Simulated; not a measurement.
# CaCuN2, PBE with spin-orbit coupling: a self-consistent calculation at fixed positions

Program: an electronic-structure code (development build), plane waves with its own PAW datasets. The cell is a known structure type with other elements put in, at an estimated volume. It was generated, and needn't be a real material.

## Input

Lengths are in Å, energies in eV and positions fractional. Keys for the starting density, mixing and convergence are left out.

```yaml
crystal:
  lattice:
    - [3.906644, 0.0, 0.0]
    - [0.0, 3.906644, 0.0]
    - [0.0, 0.0, 3.218946]
  atoms:
    - { symbol: Ca, position: [0.5, 0.5, 0.5] }
    - { symbol: Cu, position: [0.0, 0.0, 0.0], spin: 1, spin_axis: [-0.07327, 0.97326, -0.21771] }
    - { symbol: "N", position: [0.0, 0.5, 0.0] }
    - { symbol: "N", position: [0.5, 0.0, 0.0] }
kpoints:
  mp_grid: { grid: [5, 5, 6], shift: [0.0, 0.0, 0.0] }
magnetization:
  noncollinear: true
  spin_orbit: true
scf:
  occupations: { method: fermi_dirac }
hamiltonian:
  pseudopotentials: { kind: paw_fr }
  xc: pbe
basis:
  ecutwfc: 420
```

## Result

- Free energy: -9209.3735 eV per cell, -2302.3434 eV per atom (its zero depends on the PAW datasets)
- Energy extrapolated to zero smearing: -9209.3267 eV per cell
- Valence electrons: 39
- k-points at the start of the run: 76
- Spin: spinor wavefunctions
- Total spin moment of the cell: about (-0.1, 1.2, 0.0) μB

Electrons near each atom are the smooth valence density's integral over a sphere (radii in Å: Ca 1.40, Cu 1.40, N 1.02). The spheres may overlap, only waves up to 11 Å⁻¹ are summed, and the values aren't ionic charges. The spin moments are the program's own, under a smooth weight round each atom that overlaps its neighbours', so an atom can show some of a neighbour's spin and they needn't add up to the total.

| Atom | Electrons | Spin moment (x, y, z), μB |
|---|---|---|
| Ca 1 | 8.74 | 0.00, 0.04, 0.00 |
| Cu 2 | 19.18 | -0.02, 0.21, 0.00 |
| N 3 | 4.67 | -0.04, 0.49, -0.01 |
| N 4 | 4.67 | -0.04, 0.49, -0.01 |

Long-wave Fourier components of the smooth valence density, as its integral over the cell times exp(-iG·r), in electrons:

| h k l | d, Å | Re | Im |
|---|---|---|---|
| 0 1 0 | 3.907 | 9.04 | 0.00 |
| 1 0 0 | 3.907 | 9.04 | 0.00 |
| 0 0 1 | 3.219 | 16.0 | 0.00 |
| 1 1 0 | 2.762 | 12.8 | 0.00 |
| 1 -1 0 | 2.762 | 12.8 | 0.00 |
| 0 1 1 | 2.484 | 17.8 | 0.00 |
| 0 1 -1 | 2.484 | 17.8 | 0.00 |
| 1 0 1 | 2.484 | 17.8 | 0.00 |
| 1 0 -1 | 2.484 | 17.8 | 0.00 |
| 1 1 1 | 2.096 | 3.56 | 0.00 |
| 1 1 -1 | 2.096 | 3.56 | 0.00 |
| 1 -1 1 | 2.096 | 3.56 | 0.00 |
| 1 -1 -1 | 2.096 | 3.56 | 0.00 |
| 0 2 0 | 1.953 | 18.5 | 0.00 |

This state isn't known to be the ground state.
